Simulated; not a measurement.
# S2CuScFe, ωPBEh: a self-consistent calculation at fixed positions

Program: an electronic-structure code (development build), plane waves with its own PAW datasets. The cell is a crystal's, with a point defect. It was generated, and needn't be a real material.

## Input

Lengths are in Å, energies in eV and positions fractional. Keys for the starting density, mixing and convergence are left out.

```yaml
crystal:
  lattice:
    - [1.975382, 3.422179, 0.000144]
    - [-1.975134, 3.422036, -0.001248]
    - [0.002274, -0.001041, 6.447605]
  atoms:
    - { symbol: S, position: [0.350645, 0.361775, 0.773219], spin: 0.0 }
    - { symbol: S, position: [0.667014, 0.64071, 0.26803], spin: 0.0 }
    - { symbol: Cu, position: [0.345664, 0.317069, 0.417874], spin: 1.0 }
    - { symbol: Sc, position: [0.981411, 0.087077, 0.017411], spin: 0.0 }
    - { symbol: Fe, position: [0.769215, 0.790006, 0.614304], spin: -4.0 }
kpoints:
  mp_grid: { grid: [3, 3, 2], shift: [0, 0, 0] }
magnetization:
  spin_polarized: true
scf:
  occupations: { method: methfessel_paxton, width: 0.0188 }
hamiltonian:
  pseudopotentials: { kind: paw }
  xc: wpbeh
basis:
  ecutwfc: 420
```

## Result

The hybrid ran on the mesh above. Its free energy and density were then corrected to a 5×5×3 mesh, by adding the change that a PBE run showed between the two meshes.

- Free energy: -15050.6805 eV per cell, -3010.1361 eV per atom (its zero depends on the PAW datasets)
- Valence electrons: 58
- k-points at the start of the run: 10
- Spin: collinear
- Total spin moment of the cell: about -1.9 μB

Electrons near each atom are the smooth valence density's integral over a sphere (radii in Å: S 1.32, Cu 1.40, Sc 1.40, Fe 1.40). The spheres may overlap, only waves up to 11 Å⁻¹ are summed, and the values aren't ionic charges. The spin moments are the program's own, from other spheres that don't overlap.

| Atom | Electrons | Spin moment, μB |
|---|---|---|
| S 1 | 5.59 | -0.01 |
| S 2 | 5.51 | 0.01 |
| Cu 3 | 18.81 | 0.01 |
| Sc 4 | 9.43 | 0.41 |
| Fe 5 | 15.71 | -2.60 |

Long-wave Fourier components of the smooth valence density, as its integral over the cell times exp(-iG·r), in electrons:

| h k l | d, Å | Re | Im |
|---|---|---|---|
| 0 0 1 | 6.448 | -17.0 | -0.14 |
| 1 1 0 | 3.422 | -15.0 | 14.8 |
| 1 0 0 | 3.422 | -3.84 | 0.47 |
| 0 1 0 | 3.421 | -1.45 | -5.86 |
| 0 0 2 | 3.224 | 10.1 | 1.24 |
| 0 1 -1 | 3.023 | 18.5 | -4.87 |
| 1 1 -1 | 3.023 | 22.4 | -12.5 |
| 1 0 1 | 3.023 | 3.35 | 6.21 |
| 1 1 1 | 3.022 | 18.4 | -19.6 |
| 1 0 -1 | 3.022 | 21.3 | -1.99 |
| 0 1 1 | 3.021 | -1.92 | 3.73 |
| 0 1 -2 | 2.347 | -15.3 | 0.97 |
| 1 1 -2 | 2.347 | 7.06 | 1.97 |
| 1 0 2 | 2.347 | 21.6 | -12.6 |

This state isn't known to be the ground state. A hybrid can settle in a wrong state on a partly filled d or f shell, so these values are doubtful.
